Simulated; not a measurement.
# Si2CrAs2, a composed functional: a self-consistent calculation at fixed positions

Program: an electronic-structure code (development build), plane waves with its own PAW datasets. The cell is a known structure type with other elements put in, then strained and with its atoms displaced. It was generated, and needn't be a real material.

## Input

Lengths are in Å, energies in eV and positions fractional. Keys for the starting density, mixing and convergence are left out.

```yaml
crystal:
  lattice:
    - [-0.017909, 4.211158, 0.025509]
    - [4.117205, -0.017909, 0.008967]
    - [2.038859, 2.065932, -4.971613]
  atoms:
    - { symbol: Si, position: [0.418795, 0.386578, 0.192366] }
    - { symbol: Si, position: [0.683309, 0.656179, 0.776118] }
    - { symbol: Cr, position: [0.945753, 0.997555, 0.05639] }
    - { symbol: As, position: [0.750244, 0.253365, 0.484923] }
    - { symbol: As, position: [0.266644, 0.728122, 0.451932] }
kpoints:
  mp_grid: { grid: [5, 5, 4], shift: [0.5, 0.5, 0.0] }
magnetization:
  spin_polarized: false
scf:
  occupations: { method: gaussian, width: 0.0591 }
  lower_state_search: "off"
hamiltonian:
  pseudopotentials: { kind: paw }
  xc:
    exchange: { pbe: { weight: 1.0, kappa: 0.522, mu: 0.14 } }
    correlation: pbe
basis:
  ecutwfc: 420
```

## Result

- Free energy: -14211.5750 eV per cell, -2842.3150 eV per atom (its zero depends on the PAW datasets)
- Energy extrapolated to zero smearing: -14211.5656 eV per cell
- Valence electrons: 52
- k-points at the start of the run: 51
- Spin: not polarised

Electrons near each atom are the smooth valence density's integral over a sphere (radii in Å: Si 1.40, Cr 1.40, As 1.40). The spheres may overlap, only waves up to 11 Å⁻¹ are summed, and the values aren't ionic charges.

| Atom | Electrons |
|---|---|
| Si 1 | 3.77 |
| Si 2 | 3.59 |
| Cr 3 | 12.89 |
| As 4 | 14.16 |
| As 5 | 14.22 |

Long-wave Fourier components of the smooth valence density, as its integral over the cell times exp(-iG·r), in electrons:

| h k l | d, Å | Re | Im |
|---|---|---|---|
| 0 0 1 | 4.989 | -12.3 | -8.98 |
| 1 0 0 | 3.897 | 6.57 | 4.54 |
| 1 0 1 | 3.862 | 6.37 | 0.43 |
| 0 1 0 | 3.812 | 6.51 | 0.41 |
| 0 1 1 | 3.800 | 10.9 | -2.41 |
| 1 -1 0 | 2.957 | -8.80 | 4.81 |
| 1 1 1 | 2.931 | -8.25 | -4.58 |
| 1 0 -1 | 2.626 | 9.76 | 4.53 |
| 1 0 2 | 2.595 | 10.7 | -2.11 |
| 0 1 -1 | 2.593 | 7.95 | 2.98 |
| 0 1 2 | 2.582 | 1.97 | -7.64 |
| 1 -1 -1 | 2.550 | 23.2 | -0.11 |
| 1 1 0 | 2.540 | 25.4 | 3.11 |
| 1 -1 1 | 2.537 | 26.2 | 1.28 |

This state isn't known to be the ground state.
